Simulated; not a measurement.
# N8, r2SCAN: a self-consistent calculation at fixed positions

Program: an electronic-structure code (development build), plane waves with its own PAW datasets. The cell is strained, with displaced atoms. It was generated, and needn't be a real material.

## Input

Lengths are in Å, energies in eV and positions fractional. Keys for the starting density, mixing and convergence are left out.

```yaml
crystal:
  lattice:
    - [5.59411573, -0.01038576, -0.00915956]
    - [-0.01038576, 5.59780685, -0.00491656]
    - [-0.00915956, -0.00491656, 5.56451981]
  atoms:
    - { symbol: "N", position: [0.05093332, 0.05984051, 0.05129499] }
    - { symbol: "N", position: [0.44938911, 0.94133286, 0.56216457] }
    - { symbol: "N", position: [0.54245001, 0.43731841, 0.94334799] }
    - { symbol: "N", position: [0.94456623, 0.57052272, 0.43236666] }
    - { symbol: "N", position: [0.9505597, 0.94635323, 0.9554254] }
    - { symbol: "N", position: [0.55879405, 0.06006392, 0.44511937] }
    - { symbol: "N", position: [0.45104278, 0.5474703, 0.04505049] }
    - { symbol: "N", position: [0.05041804, 0.44582073, 0.54512768] }
kpoints:
  mp_grid: { grid: [3, 3, 3], shift: [0.5, 0.0, 0.5] }
magnetization:
  spin_polarized: false
scf:
  occupations: { method: fermi_dirac, width: 0.038 }
  lower_state_search: "off"
hamiltonian:
  pseudopotentials: { kind: paw }
  xc: r2scan
total_charge: 1
basis:
  ecutwfc: 500
```

## Result

- Free energy: -3070.2267 eV per cell, -383.7783 eV per atom (its zero depends on the PAW datasets)
- Energy extrapolated to zero smearing: -3070.1863 eV per cell
- Valence electrons: 39
- k-points at the start of the run: 14
- Spin: not polarised

Electrons near each atom are the smooth valence density's integral over a sphere (radii in Å: N 1.02). The spheres may overlap, only waves up to 11 Å⁻¹ are summed, and the values aren't ionic charges.

| Atom | Electrons |
|---|---|
| N 1 | 5.87 |
| N 2 | 5.39 |
| N 3 | 5.94 |
| N 4 | 5.40 |
| N 5 | 5.87 |
| N 6 | 5.39 |
| N 7 | 5.94 |
| N 8 | 5.40 |

Long-wave Fourier components of the smooth valence density, as its integral over the cell times exp(-iG·r), in electrons:

| h k l | d, Å | Re | Im |
|---|---|---|---|
| 0 1 0 | 5.598 | 0.04 | -0.17 |
| 1 0 0 | 5.594 | -0.04 | 0.13 |
| 0 0 1 | 5.564 | 0.39 | -0.26 |
| 1 -1 0 | 3.964 | 0.55 | -0.27 |
| 1 0 -1 | 3.952 | -0.44 | 0.62 |
| 0 1 -1 | 3.950 | -0.09 | -0.85 |
| 1 1 0 | 3.950 | 0.31 | 0.82 |
| 0 1 1 | 3.943 | 0.05 | -0.39 |
| 1 0 1 | 3.939 | 0.29 | -1.46 |
| 1 -1 -1 | 3.230 | 22.9 | -0.02 |
| 1 -1 1 | 3.227 | 22.4 | 0.17 |
| 1 1 -1 | 3.226 | 22.1 | -0.49 |
| 1 1 1 | 3.215 | 22.7 | 0.39 |
| 0 2 0 | 2.799 | 17.7 | -0.20 |

This state isn't known to be the ground state.
